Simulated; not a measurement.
# La2Ti2Ru2, a composed functional: a self-consistent calculation at fixed positions

Program: an electronic-structure code (development build), plane waves with its own PAW datasets. The cell is a known structure type with other elements put in, at an estimated volume. It was generated, and needn't be a real material.

## Input

Lengths are in Å, energies in eV and positions fractional. Keys for the starting density, mixing and convergence are left out.

```yaml
crystal:
  lattice:
    - [4.25182, 0.0, 0.0]
    - [-2.12591, 3.682186, 0.0]
    - [0.0, 0.0, 8.128802]
  atoms:
    - { symbol: La, position: [0.0, 0.0, 0.0] }
    - { symbol: La, position: [0.0, 0.0, 0.5] }
    - { symbol: Ti, position: [0.3333, 0.6667, 0.25], spin: 1.0 }
    - { symbol: Ti, position: [0.6666, 0.3333, 0.75], spin: 1.0 }
    - { symbol: Ru, position: [0.3333, 0.6667, 0.75], spin: 2.0 }
    - { symbol: Ru, position: [0.6666, 0.3333, 0.25], spin: 2.0 }
kpoints:
  mp_grid: { grid: [5, 5, 3], shift: [0, 0, 0] }
magnetization:
  spin_polarized: true
scf:
  occupations: { method: gaussian, width: 0.0245 }
hamiltonian:
  pseudopotentials: { kind: paw }
  xc:
    exchange: pbe
    correlation: pbe
    exx: { coeff: 0.227, omega: 0.177 }
basis:
  ecutwfc: 420
```

## Result

- Free energy: -29266.4960 eV per cell, -4877.7493 eV per atom (its zero depends on the PAW datasets)
- Energy extrapolated to zero smearing: -29266.4957 eV per cell
- Valence electrons: 78
- k-points at the start of the run: 18
- Spin: collinear
- Total spin moment of the cell: about 2.2 μB

Electrons near each atom are the smooth valence density's integral over a sphere (radii in Å: La 1.40, Ti 1.40, Ru 1.40). The spheres may overlap, only waves up to 11 Å⁻¹ are summed, and the values aren't ionic charges. The spin moments are the program's own, from other spheres that don't overlap.

| Atom | Electrons | Spin moment, μB |
|---|---|---|
| La 1 | 8.29 | 0.12 |
| La 2 | 8.29 | 0.12 |
| Ti 3 | 11.16 | 0.78 |
| Ti 4 | 11.16 | 0.78 |
| Ru 5 | 15.39 | -0.27 |
| Ru 6 | 15.39 | -0.27 |

Long-wave Fourier components of the smooth valence density, as its integral over the cell times exp(-iG·r), in electrons:

| h k l | d, Å | Re | Im |
|---|---|---|---|
| 0 0 2 | 4.064 | -29.7 | 0.00 |
| 0 1 0 | 3.682 | -9.00 | 0.00 |
| 1 0 0 | 3.682 | -9.01 | -0.01 |
| 1 -1 0 | 3.682 | -9.01 | -0.01 |
| 0 1 1 | 3.354 | -4.88 | 0.00 |
| 0 1 -1 | 3.354 | 4.88 | 0.00 |
| 1 0 1 | 3.354 | 4.88 | 0.00 |
| 1 0 -1 | 3.354 | -4.88 | 0.00 |
| 1 -1 1 | 3.354 | -4.88 | 0.00 |
| 1 -1 -1 | 3.354 | 4.88 | 0.00 |
| 0 1 2 | 2.729 | 22.1 | 0.00 |
| 0 1 -2 | 2.729 | 22.1 | 0.00 |
| 1 0 2 | 2.729 | 22.1 | 0.00 |
| 1 0 -2 | 2.729 | 22.1 | 0.00 |

This state isn't known to be the ground state.
